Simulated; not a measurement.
# Rh4S6, a composed functional: a self-consistent calculation at fixed positions

Program: an electronic-structure code (development build), plane waves with its own PAW datasets. The cell is a known structure type with other elements put in, at an estimated volume. It was generated, and needn't be a real material.

## Input

Lengths are in Å, energies in eV and positions fractional. Keys for the starting density, mixing and convergence are left out.

```yaml
crystal:
  lattice:
    - [0.0, 6.1913813, 0.0]
    - [5.37667517, -3.09569115, 0.0]
    - [3.51821494, 0.0, -5.81614195]
  atoms:
    - { symbol: Rh, position: [0.44447, 0.08426, 0.87488] }
    - { symbol: Rh, position: [0.63979, 0.08426, 0.37488] }
    - { symbol: Rh, position: [0.13232, 0.40052, 0.88441] }
    - { symbol: Rh, position: [0.2682, 0.40052, 0.38441] }
    - { symbol: S, position: [0.0811, 0.99, 0.0162] }
    - { symbol: S, position: [0.9089, 0.99, 0.5162] }
    - { symbol: S, position: [0.2453, 0.6756, 0.5001] }
    - { symbol: S, position: [0.4303, 0.6756, 0.0001] }
    - { symbol: S, position: [0.7581, 0.3482, 0.9916] }
    - { symbol: S, position: [0.5901, 0.3482, 0.4916] }
kpoints:
  mp_grid: { grid: [4, 4, 3], shift: [0.0, 0.0, 0.5] }
magnetization:
  spin_polarized: false
scf:
  occupations: { method: fermi_dirac }
  lower_state_search: "off"
hamiltonian:
  pseudopotentials: { kind: paw }
  xc: { exchange: r2scan, correlation: pbesol }
basis:
  ecutwfc: 500
```

## Result

- Free energy: -31145.3593 eV per cell, -3114.5359 eV per atom (its zero depends on the PAW datasets)
- Energy extrapolated to zero smearing: -31145.2388 eV per cell
- Valence electrons: 104
- k-points at the start of the run: 17
- Spin: not polarised

Electrons near each atom are the smooth valence density's integral over a sphere (radii in Å: Rh 1.40, S 1.32). The spheres may overlap, only waves up to 11 Å⁻¹ are summed, and the values aren't ionic charges.

| Atom | Electrons |
|---|---|
| Rh 1 | 16.71 |
| Rh 2 | 16.71 |
| Rh 3 | 16.70 |
| Rh 4 | 16.70 |
| S 5 | 5.65 |
| S 6 | 5.65 |
| S 7 | 5.64 |
| S 8 | 5.64 |
| S 9 | 5.62 |
| S 10 | 5.62 |

Long-wave Fourier components of the smooth valence density, as its integral over the cell times exp(-iG·r), in electrons:

| h k l | d, Å | Re | Im |
|---|---|---|---|
| 1 0 0 | 5.137 | -14.2 | -17.8 |
| 1 -1 0 | 5.137 | -14.2 | 17.8 |
| 0 1 0 | 4.601 | 1.22 | -28.6 |
| 1 0 1 | 4.559 | 12.9 | -3.67 |
| 1 -1 -1 | 4.559 | -12.9 | -3.67 |
| 1 0 -1 | 3.394 | -2.45 | -10.6 |
| 1 -1 1 | 3.394 | 2.45 | -10.6 |
| 0 1 2 | 3.369 | 23.2 | -0.94 |
| 1 1 1 | 3.102 | 0.20 | -30.1 |
| 1 -2 -1 | 3.102 | -0.20 | -30.1 |
| 2 -1 0 | 3.096 | 29.1 | 0.00 |
| 1 0 2 | 2.918 | 13.8 | -13.4 |
| 1 -1 -2 | 2.918 | 13.8 | 13.4 |
| 0 0 2 | 2.908 | 17.0 | 41.0 |

This state isn't known to be the ground state.
